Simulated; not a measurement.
# EuAs2Mn2F2, PBE +U: a self-consistent calculation at fixed positions

Program: an electronic-structure code (development build), plane waves with its own PAW datasets. The cell is a crystal's, with a point defect. It was generated, and needn't be a real material.

## Input

Lengths are in Å, energies in eV and positions fractional. Keys for the starting density, mixing and convergence are left out.

```yaml
crystal:
  lattice:
    - [4.145286, -0.02976, -0.013268]
    - [-0.02976, 4.14972, -0.01029]
    - [-0.029238, -0.022675, 9.187562]
  atoms:
    - { symbol: Eu, position: [0.050638, 0.520982, 0.622756], spin: 7.0 }
    - { symbol: As, position: [0.023011, 0.481608, 0.142247] }
    - { symbol: As, position: [0.49432, 0.974092, 0.846212] }
    - { symbol: Mn, position: [0.99052, 0.045332, 0.006961], spin: -4.5 }
    - { symbol: Mn, position: [0.49144, 0.486543, 0.991721], spin: 4.5 }
    - { symbol: F, position: [0.487025, 0.507854, 0.489] }
    - { symbol: F, position: [0.983279, 0.002769, 0.486627] }
kpoints:
  mp_grid: { grid: [4, 4, 2], shift: [0.5, 0.5, 0.5] }
magnetization:
  spin_polarized: true
scf:
  occupations: { method: fermi_dirac, width: 0.0637 }
hamiltonian:
  pseudopotentials: { kind: paw }
  xc: pbe
  hubbard:
    projectors: all-electron-ortho-atomic
    sites:
      - { species: Eu, l: f, u_eff: 6.41 }
      - { species: Mn, l: d, u_eff: 1.74 }
      - { species: F, l: p, u_eff: 0.0 }
    v: [{ species: [Eu, F], l: [f, p], v: 0.6, r_cut: 2.633 }]
total_charge: -1
basis:
  ecutwfc: 420
```

## Result

- Free energy: -27887.5251 eV per cell, -3983.9322 eV per atom (its zero depends on the PAW datasets)
- Energy extrapolated to zero smearing: -27887.5076 eV per cell
- Valence electrons: 92
- k-points at the start of the run: 16
- Spin: collinear
- Total spin moment of the cell: about 7.0 μB

Electrons near each atom are the smooth valence density's integral over a sphere (radii in Å: Eu 1.40, As 1.40, Mn 1.40, F 0.96). The spheres may overlap, only waves up to 11 Å⁻¹ are summed, and the values aren't ionic charges. The spin moments are the program's own, from other spheres that don't overlap.

| Atom | Electrons | Spin moment, μB |
|---|---|---|
| Eu 1 | 14.93 | 6.56 |
| As 2 | 14.35 | 0.01 |
| As 3 | 14.31 | -0.02 |
| Mn 4 | 14.54 | -3.36 |
| Mn 5 | 14.46 | 3.55 |
| F 6 | 6.70 | -0.02 |
| F 7 | 6.68 | -0.02 |

Long-wave Fourier components of the smooth valence density, as its integral over the cell times exp(-iG·r), in electrons:

| h k l | d, Å | Re | Im |
|---|---|---|---|
| 0 0 1 | 9.187 | 20.5 | 10.6 |
| 0 0 2 | 4.594 | 31.1 | -11.1 |
| 0 1 0 | 4.149 | -12.5 | -2.06 |
| 1 0 0 | 4.145 | 11.4 | -5.77 |
| 0 1 -1 | 3.789 | 10.8 | -14.4 |
| 1 0 -1 | 3.787 | -8.90 | 13.0 |
| 0 1 1 | 3.775 | 3.31 | 3.62 |
| 1 0 1 | 3.769 | -5.52 | -10.5 |
| 1 0 -2 | 3.087 | 5.88 | 31.6 |
| 0 1 -2 | 3.087 | -0.44 | -31.8 |
| 0 1 2 | 3.071 | -3.66 | 23.6 |
| 1 0 2 | 3.067 | -2.47 | -30.4 |
| 0 0 3 | 3.062 | -2.36 | 2.91 |
| 1 -1 0 | 2.954 | 1.71 | 10.2 |

This state isn't known to be the ground state.
